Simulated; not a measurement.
# Ag3BrGa4O8, a composed functional: a self-consistent calculation at fixed positions

Program: an electronic-structure code (development build), plane waves with its own PAW datasets. The cell is a crystal's, with a point defect. It was generated, and needn't be a real material.

## Input

Lengths are in Å, energies in eV and positions fractional. Keys for the starting density, mixing and convergence are left out.

```yaml
crystal:
  lattice:
    - [5.749458, 0.021055, -0.056615]
    - [0.027059, 7.48234, -0.008499]
    - [-0.055668, -0.006503, 5.731265]
  atoms:
    - { symbol: Ag, position: [0.451526, 0.124667, 0.490091] }
    - { symbol: Ag, position: [0.549893, 0.875634, 0.993961] }
    - { symbol: Br, position: [0.049983, 0.622195, 0.000568] }
    - { symbol: Ag, position: [0.95779, 0.378169, 0.49239] }
    - { symbol: Ga, position: [0.060547, 0.120987, 0.001118] }
    - { symbol: Ga, position: [0.929661, 0.878831, 0.500281] }
    - { symbol: Ga, position: [0.433029, 0.622515, 0.498636] }
    - { symbol: Ga, position: [0.560187, 0.375569, 0.9932] }
    - { symbol: O, position: [0.378463, 0.166311, 0.923665] }
    - { symbol: O, position: [0.626767, 0.832352, 0.425282] }
    - { symbol: O, position: [0.123233, 0.672197, 0.418018] }
    - { symbol: O, position: [0.873184, 0.33075, 0.920854] }
    - { symbol: O, position: [0.034389, 0.083579, 0.326636] }
    - { symbol: O, position: [0.952759, 0.917942, 0.829077] }
    - { symbol: O, position: [0.454125, 0.577309, 0.839054] }
    - { symbol: O, position: [0.5355, 0.422064, 0.329016] }
kpoints:
  mp_grid: { grid: [3, 3, 3], shift: [0.0, 0.0, 0.5] }
magnetization:
  spin_polarized: false
scf:
  occupations: { method: fermi_dirac }
  lower_state_search: "off"
hamiltonian:
  pseudopotentials: { kind: paw }
  xc: { exchange: r2scan, correlation: pbesol }
basis:
  ecutwfc: 500
```

## Result

- Free energy: -45373.9627 eV per cell, -2835.8727 eV per atom (its zero depends on the PAW datasets)
- Energy extrapolated to zero smearing: -45373.8476 eV per cell
- Valence electrons: 164
- k-points at the start of the run: 14
- Spin: not polarised

Electrons near each atom are the smooth valence density's integral over a sphere (radii in Å: Ag 1.40, Br 1.40, Ga 1.40, O 0.95). The spheres may overlap, only waves up to 11 Å⁻¹ are summed, and the values aren't ionic charges.

| Atom | Electrons |
|---|---|
| Ag 1 | 17.79 |
| Ag 2 | 17.78 |
| Br 3 | 5.82 |
| Ag 4 | 17.78 |
| Ga 5 | 12.66 |
| Ga 6 | 12.77 |
| Ga 7 | 12.62 |
| Ga 8 | 12.77 |
| O 9 | 5.68 |
| O 10 | 5.70 |
| O 11 | 5.66 |
| O 12 | 5.64 |
| O 13 | 5.68 |
| O 14 | 5.66 |
| O 15 | 5.68 |
| O 16 | 5.68 |

Long-wave Fourier components of the smooth valence density, as its integral over the cell times exp(-iG·r), in electrons:

| h k l | d, Å | Re | Im |
|---|---|---|---|
| 0 1 0 | 7.482 | 8.21 | -8.10 |
| 1 0 0 | 5.748 | -10.8 | 3.38 |
| 0 0 1 | 5.730 | -10.9 | -1.19 |
| 1 1 0 | 4.574 | 0.59 | -7.59 |
| 0 1 -1 | 4.554 | 9.32 | -4.97 |
| 0 1 1 | 4.545 | 6.19 | -4.68 |
| 1 -1 0 | 4.543 | 6.56 | 6.66 |
| 1 0 -1 | 4.099 | -9.93 | 4.30 |
| 1 0 1 | 4.019 | -11.4 | 2.64 |
| 0 2 0 | 3.741 | 2.50 | 10.5 |
| 1 1 -1 | 3.605 | 7.09 | -12.7 |
| 1 -1 -1 | 3.584 | 10.2 | 0.92 |
| 1 1 1 | 3.546 | 5.07 | -11.5 |
| 1 -1 1 | 3.536 | 8.23 | 2.02 |

This state isn't known to be the ground state.
